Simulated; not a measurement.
# ZnO3C4H4, a composed functional: a self-consistent calculation at fixed positions

Program: an electronic-structure code (development build), plane waves with its own PAW datasets. The cell is a crystal's, with a point defect. It was generated, and needn't be a real material.

## Input

Lengths are in Å, energies in eV and positions fractional. Keys for the starting density, mixing and convergence are left out.

```yaml
crystal:
  lattice:
    - [3.861037, 3.010758, -0.053621]
    - [3.837787, -2.981289, 0.034719]
    - [2.029707, 0.095244, -5.95059]
  atoms:
    - { symbol: Zn, position: [0.99344, 0.022246, 0.011904] }
    - { symbol: O, position: [0.787888, 0.207554, 0.248879] }
    - { symbol: C, position: [0.390414, 0.407446, 0.597403] }
    - { symbol: C, position: [0.597037, 0.589679, 0.416102] }
    - { symbol: H, position: [0.247973, 0.54271, 0.662569] }
    - { symbol: H, position: [0.459139, 0.781372, 0.32932] }
    - { symbol: H, position: [0.287872, 0.303352, 0.50032] }
    - { symbol: H, position: [0.697367, 0.673256, 0.500302] }
    - { symbol: C, position: [0.549528, 0.184145, 0.763653] }
    - { symbol: C, position: [0.797119, 0.445031, 0.241787] }
    - { symbol: O, position: [0.431383, 0.014323, 0.906165] }
    - { symbol: O, position: [0.001003, 0.590384, 0.088105] }
kpoints:
  mp_grid: { grid: [4, 4, 3], shift: [0.5, 0.5, 0.0] }
magnetization:
  spin_polarized: false
scf:
  occupations: { method: fermi_dirac }
  lower_state_search: "off"
hamiltonian:
  pseudopotentials: { kind: paw }
  xc: { exchange: { rpbe: 0.77, slater: 0.23 }, correlation: lda }
basis:
  ecutwfc: 420
```

## Result

- Free energy: -6125.7572 eV per cell, -510.4798 eV per atom (its zero depends on the PAW datasets)
- Energy extrapolated to zero smearing: -6125.7572 eV per cell
- Valence electrons: 50
- k-points at the start of the run: 24
- Spin: not polarised

Electrons near each atom are the smooth valence density's integral over a sphere (radii in Å: Zn 1.40, O 0.95, C 1.06, H 0.66). The spheres may overlap, only waves up to 11 Å⁻¹ are summed, and the values aren't ionic charges.

| Atom | Electrons |
|---|---|
| Zn 1 | 11.48 |
| O 2 | 6.19 |
| C 3 | 4.77 |
| C 4 | 4.82 |
| H 5 | 1.15 |
| H 6 | 0.84 |
| H 7 | 0.81 |
| H 8 | 0.98 |
| C 9 | 4.88 |
| C 10 | 5.76 |
| O 11 | 6.04 |
| O 12 | 5.81 |

Long-wave Fourier components of the smooth valence density, as its integral over the cell times exp(-iG·r), in electrons:

| h k l | d, Å | Re | Im |
|---|---|---|---|
| 0 0 1 | 5.944 | 12.1 | -5.80 |
| 0 1 0 | 4.631 | 3.81 | -7.04 |
| 1 0 0 | 4.620 | 3.43 | 5.99 |
| 1 0 1 | 4.136 | 25.2 | -10.7 |
| 0 1 1 | 4.030 | 15.8 | 5.75 |
| 1 1 1 | 3.683 | -5.73 | -5.88 |
| 1 1 0 | 3.640 | 6.25 | 0.43 |
| 0 1 -1 | 3.365 | 13.3 | -5.23 |
| 1 0 -1 | 3.300 | 4.20 | 8.31 |
| 1 -1 0 | 2.995 | -0.44 | -2.69 |
| 0 0 2 | 2.972 | 5.89 | -1.22 |
| 1 0 2 | 2.809 | 5.94 | -16.2 |
| 1 1 2 | 2.789 | 7.76 | -2.64 |
| 0 1 2 | 2.741 | 5.69 | 13.0 |

This state isn't known to be the ground state.
